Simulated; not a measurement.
# CdMgC2O6, PBE: a self-consistent calculation at fixed positions

Program: an electronic-structure code (development build), plane waves with its own PAW datasets. The cell is disordered. It was generated, and needn't be a real material.

## Input

Lengths are in Å, energies in eV and positions fractional. Keys for the starting density, mixing and convergence are left out.

```yaml
crystal:
  lattice:
    - [4.472018, -0.898978, -0.344199]
    - [-0.307605, 4.883576, -0.436336]
    - [0.033872, 0.962872, 4.967385]
  atoms:
    - { symbol: Cd, position: [0.04246, 0.714289, 0.955586] }
    - { symbol: Mg, position: [0.923344, 0.111759, 0.483864] }
    - { symbol: C, position: [0.47896, 0.559794, 0.78952] }
    - { symbol: C, position: [0.611596, 0.305011, 0.102842] }
    - { symbol: O, position: [0.516838, 0.13352, 0.756171] }
    - { symbol: O, position: [0.326003, 0.515731, 0.339763] }
    - { symbol: O, position: [0.58777, 0.896056, 0.091343] }
    - { symbol: O, position: [0.318629, 0.82945, 0.531261] }
    - { symbol: O, position: [0.16282, 0.217886, 0.060714] }
    - { symbol: O, position: [0.758056, 0.623188, 0.358906] }
kpoints:
  mp_grid: { grid: [4, 4, 4], shift: [0.0, 0.0, 0.5] }
magnetization:
  spin_polarized: false
scf:
  occupations: { method: fermi_dirac }
  lower_state_search: "off"
hamiltonian:
  pseudopotentials: { kind: paw }
  xc: pbe
basis:
  ecutwfc: 420
```

## Result

- Free energy: -14058.0543 eV per cell, -1405.8054 eV per atom (its zero depends on the PAW datasets)
- Energy extrapolated to zero smearing: -14057.9653 eV per cell
- Valence electrons: 74
- k-points at the start of the run: 32
- Spin: not polarised

Electrons near each atom are the smooth valence density's integral over a sphere (radii in Å: Cd 1.40, Mg 1.40, C 1.06, O 0.95). The spheres may overlap, only waves up to 11 Å⁻¹ are summed, and the values aren't ionic charges.

| Atom | Electrons |
|---|---|
| Cd 1 | 18.55 |
| Mg 2 | 8.62 |
| C 3 | 3.06 |
| C 4 | 3.14 |
| O 5 | 5.36 |
| O 6 | 5.31 |
| O 7 | 5.34 |
| O 8 | 5.34 |
| O 9 | 5.38 |
| O 10 | 5.34 |

Long-wave Fourier components of the smooth valence density, as its integral over the cell times exp(-iG·r), in electrons:

| h k l | d, Å | Re | Im |
|---|---|---|---|
| 0 0 1 | 5.017 | 9.45 | -2.23 |
| 0 1 0 | 4.742 | 1.01 | 12.1 |
| 1 0 0 | 4.414 | 6.59 | -4.30 |
| 1 -1 0 | 3.709 | -3.51 | -4.05 |
| 0 1 1 | 3.589 | -4.75 | 13.1 |
| 1 0 -1 | 3.458 | 3.68 | -3.87 |
| 0 1 -1 | 3.319 | -2.22 | 3.91 |
| 1 -1 -1 | 3.188 | -13.6 | -6.41 |
| 1 0 1 | 3.186 | 9.13 | -4.28 |
| 1 1 0 | 2.900 | 2.84 | 9.46 |
| 1 -1 1 | 2.812 | 3.37 | -21.3 |
| 1 1 -1 | 2.518 | -6.01 | 11.4 |
| 0 0 2 | 2.508 | 16.9 | 6.62 |
| 1 1 1 | 2.504 | -17.1 | 15.2 |

This state isn't known to be the ground state.
